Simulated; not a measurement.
# NiGaMn2, PBE with spin-orbit coupling: a self-consistent calculation at fixed positions

Program: an electronic-structure code (development build), plane waves with its own PAW datasets. The cell is a known structure type with other elements put in, at an estimated volume. It was generated, and needn't be a real material.

## Input

Lengths are in Å, energies in eV and positions fractional. Keys for the starting density, mixing and convergence are left out.

```yaml
crystal:
  lattice:
    - [0.0, 3.00266489, 3.00266489]
    - [3.00266489, 0.0, 3.00266489]
    - [3.00266489, 3.00266489, 0.0]
  atoms:
    - { symbol: Ni, position: [0.5, 0.5, 0.5], spin: 2, spin_axis: [0.70711, 0.70711, 0.0] }
    - { symbol: Ga, position: [0.0, 0.0, 0.0] }
    - { symbol: Mn, position: [0.25, 0.25, 0.25], spin: -4.5, spin_axis: [0.70711, 0.70711, 0.0] }
    - { symbol: Mn, position: [0.75, 0.75, 0.75], spin: 4.5, spin_axis: [0.70711, 0.70711, 0.0] }
kpoints:
  mp_grid: { grid: [5, 5, 5], shift: [0.0, 0.0, 0.0] }
magnetization:
  noncollinear: true
  spin_orbit: true
scf:
  occupations: { method: methfessel_paxton, width: 0.0156 }
hamiltonian:
  pseudopotentials: { kind: paw_fr }
  xc: pbe
basis:
  ecutwfc: 420
```

## Result

- Free energy: -17421.3055 eV per cell, -4355.3264 eV per atom (its zero depends on the PAW datasets)
- Energy extrapolated to zero smearing: -17421.3054 eV per cell
- Valence electrons: 61
- k-points at the start of the run: 45
- Spin: spinor wavefunctions
- Total spin moment of the cell: about (0.1, 0.1, 0.0) μB

Electrons near each atom are the smooth valence density's integral over a sphere (radii in Å: Ni 1.38, Ga 1.40, Mn 1.40). The spheres may overlap, only waves up to 11 Å⁻¹ are summed, and the values aren't ionic charges. The spin moments are the program's own, under a smooth weight round each atom that overlaps its neighbours', so an atom can show some of a neighbour's spin and they needn't add up to the total.

| Atom | Electrons | Spin moment (x, y, z), μB |
|---|---|---|
| Ni 1 | 17.74 | 0.05, 0.05, 0.00 |
| Ga 2 | 12.35 | 0.00, 0.00, 0.00 |
| Mn 3 | 14.50 | -2.14, -2.14, 0.00 |
| Mn 4 | 14.49 | 2.17, 2.17, 0.00 |

Long-wave Fourier components of the smooth valence density, as the integral over the cell of the density times exp(-iG·r), in electrons:

| h k l | d, Å | Re | Im |
|---|---|---|---|
| 0 0 1 | 3.467 | -4.74 | 0.00 |
| 0 1 0 | 3.467 | -4.74 | 0.00 |
| 1 0 0 | 3.467 | -4.74 | 0.00 |
| 1 1 1 | 3.467 | -4.74 | 0.00 |
| 0 1 1 | 3.003 | 1.97 | 0.00 |
| 1 0 1 | 3.003 | 1.97 | 0.00 |
| 1 1 0 | 3.003 | 1.97 | 0.00 |
| 0 1 -1 | 2.123 | 34.0 | 0.00 |
| 1 0 -1 | 2.123 | 34.0 | 0.00 |
| 1 1 2 | 2.123 | 34.0 | 0.00 |
| 1 -1 0 | 2.123 | 34.0 | 0.00 |
| 1 2 1 | 2.123 | 34.0 | 0.00 |
| 2 1 1 | 2.123 | 34.0 | 0.00 |
| 0 1 2 | 1.811 | -3.19 | 0.00 |

A later search on this cell and these settings reached a state 31 meV per atom lower, so the state above isn't the ground state.
